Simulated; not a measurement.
# P2ZrH2O6, a composed functional: a self-consistent calculation at fixed positions

Program: an electronic-structure code (development build), plane waves with its own PAW datasets. The cell is strained, with displaced atoms. It was generated, and needn't be a real material.

## Input

Lengths are in Å, energies in eV and positions fractional. Keys for the starting density, mixing and convergence are left out.

```yaml
crystal:
  lattice:
    - [5.429537, -0.007197, 0.005526]
    - [-2.721001, 4.706496, 0.004514]
    - [0.00569, 0.008652, 5.587154]
  atoms:
    - { symbol: P, position: [0.353882, 0.671038, 0.299585] }
    - { symbol: P, position: [0.668107, 0.307908, 0.718458] }
    - { symbol: Zr, position: [0.003432, 0.000502, 0.002623] }
    - { symbol: H, position: [0.339333, 0.660838, 0.555059] }
    - { symbol: H, position: [0.683501, 0.332498, 0.438939] }
    - { symbol: O, position: [0.169397, 0.818662, 0.200604] }
    - { symbol: O, position: [0.171416, 0.358496, 0.195294] }
    - { symbol: O, position: [0.640847, 0.823054, 0.205573] }
    - { symbol: O, position: [0.805815, 0.160635, 0.808958] }
    - { symbol: O, position: [0.814733, 0.637655, 0.790681] }
    - { symbol: O, position: [0.371041, 0.172233, 0.768654] }
kpoints:
  mp_grid: { grid: [4, 4, 3], shift: [0.0, 0.0, 0.0] }
magnetization:
  spin_polarized: false
scf:
  occupations: { method: methfessel_paxton, width: 0.0124 }
  lower_state_search: "off"
hamiltonian:
  pseudopotentials: { kind: paw }
  xc: { exchange: pbe, correlation: none }
basis:
  ecutwfc: 420
```

## Result

- Free energy: -9003.9414 eV per cell, -818.5401 eV per atom (its zero depends on the PAW datasets)
- Energy extrapolated to zero smearing: -9003.9414 eV per cell
- Valence electrons: 60
- k-points at the start of the run: 26
- Spin: not polarised

Electrons near each atom are the smooth valence density's integral over a sphere (radii in Å: P 1.39, Zr 1.40, H 0.66, O 0.95). The spheres may overlap, only waves up to 11 Å⁻¹ are summed, and the values aren't ionic charges.

| Atom | Electrons |
|---|---|
| P 1 | 8.25 |
| P 2 | 9.39 |
| Zr 3 | 10.47 |
| H 4 | 0.75 |
| H 5 | 0.69 |
| O 6 | 5.84 |
| O 7 | 5.90 |
| O 8 | 6.04 |
| O 9 | 6.08 |
| O 10 | 5.86 |
| O 11 | 6.05 |

Long-wave Fourier components of the smooth valence density, as its integral over the cell times exp(-iG·r), in electrons:

| h k l | d, Å | Re | Im |
|---|---|---|---|
| 0 0 1 | 5.587 | 15.0 | 0.15 |
| 1 -1 0 | 4.708 | 6.35 | 0.03 |
| 0 1 0 | 4.703 | 8.21 | 0.09 |
| 1 0 0 | 4.697 | 6.42 | 0.96 |
| 0 1 1 | 3.603 | 21.5 | 0.70 |
| 1 0 1 | 3.601 | -3.18 | -0.79 |
| 1 -1 1 | 3.600 | 21.3 | 0.21 |
| 1 -1 -1 | 3.600 | -5.09 | 1.55 |
| 0 1 -1 | 3.592 | -4.13 | -0.52 |
| 1 0 -1 | 3.589 | 22.2 | 1.96 |
| 0 0 2 | 2.794 | -17.3 | -1.38 |
| 1 -2 0 | 2.718 | 0.63 | -1.05 |
| 2 -1 0 | 2.715 | 0.95 | -0.38 |
| 1 1 0 | 2.712 | 0.71 | 0.72 |

This state isn't known to be the ground state.
